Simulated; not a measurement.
# P4Cd2Ni4, PBE: a self-consistent calculation at fixed positions

Program: an electronic-structure code (development build), plane waves with its own PAW datasets. The cell is a known structure type with other elements put in, at an estimated volume. It was generated, and needn't be a real material.

## Input

Lengths are in Å, energies in eV and positions fractional. Keys for the starting density, mixing and convergence are left out.

```yaml
crystal:
  lattice:
    - [3.911781, 0.0, 0.0]
    - [0.0, 3.911781, 0.0]
    - [0.0, 0.0, 9.530557]
  atoms:
    - { symbol: P, position: [0.75, 0.25, 0.5] }
    - { symbol: P, position: [0.25, 0.75, 0.5] }
    - { symbol: P, position: [0.25, 0.25, 0.8764] }
    - { symbol: P, position: [0.75, 0.75, 0.1236] }
    - { symbol: Cd, position: [0.25, 0.25, 0.2423] }
    - { symbol: Cd, position: [0.75, 0.75, 0.7577] }
    - { symbol: Ni, position: [0.75, 0.25, 0.0] }
    - { symbol: Ni, position: [0.25, 0.75, 0.0] }
    - { symbol: Ni, position: [0.25, 0.25, 0.6261] }
    - { symbol: Ni, position: [0.75, 0.75, 0.3739] }
kpoints:
  mp_grid: { grid: [5, 5, 2], shift: [0.0, 0.0, 0.0] }
magnetization:
  spin_polarized: false
scf:
  occupations: { method: fermi_dirac }
  lower_state_search: "off"
hamiltonian:
  pseudopotentials: { kind: paw }
  xc: pbe
basis:
  ecutwfc: 420
```

## Result

- Free energy: -42892.4349 eV per cell, -4289.2435 eV per atom (its zero depends on the PAW datasets)
- Energy extrapolated to zero smearing: -42892.3349 eV per cell
- Valence electrons: 132
- k-points at the start of the run: 12
- Spin: not polarised

Electrons near each atom are the smooth valence density's integral over a sphere (radii in Å: P 1.39, Cd 1.40, Ni 1.38). The spheres may overlap, only waves up to 11 Å⁻¹ are summed, and the values aren't ionic charges.

| Atom | Electrons |
|---|---|
| P 1 | 4.76 |
| P 2 | 4.76 |
| P 3 | 4.85 |
| P 4 | 4.85 |
| Cd 5 | 18.63 |
| Cd 6 | 18.63 |
| Ni 7 | 18.00 |
| Ni 8 | 18.00 |
| Ni 9 | 18.08 |
| Ni 10 | 18.08 |

Long-wave Fourier components of the smooth valence density, as its integral over the cell times exp(-iG·r), in electrons:

| h k l | d, Å | Re | Im |
|---|---|---|---|
| 0 0 1 | 9.531 | 9.65 | 0.00 |
| 0 0 2 | 4.765 | 4.79 | 0.00 |
| 0 1 1 | 3.619 | -5.47 | 0.00 |
| 0 1 -1 | 3.619 | 5.47 | 0.00 |
| 1 0 1 | 3.619 | -5.47 | 0.00 |
| 1 0 -1 | 3.619 | 5.47 | 0.00 |
| 0 0 3 | 3.177 | 37.5 | 0.00 |
| 0 1 2 | 3.023 | -26.4 | 0.00 |
| 0 1 -2 | 3.023 | 26.4 | 0.00 |
| 1 0 2 | 3.023 | -26.4 | 0.00 |
| 1 0 -2 | 3.023 | 26.4 | 0.00 |
| 1 1 0 | 2.766 | -25.3 | 0.00 |
| 1 -1 0 | 2.766 | 25.3 | 0.00 |
| 1 1 1 | 2.656 | 37.9 | 0.00 |

This state isn't known to be the ground state.
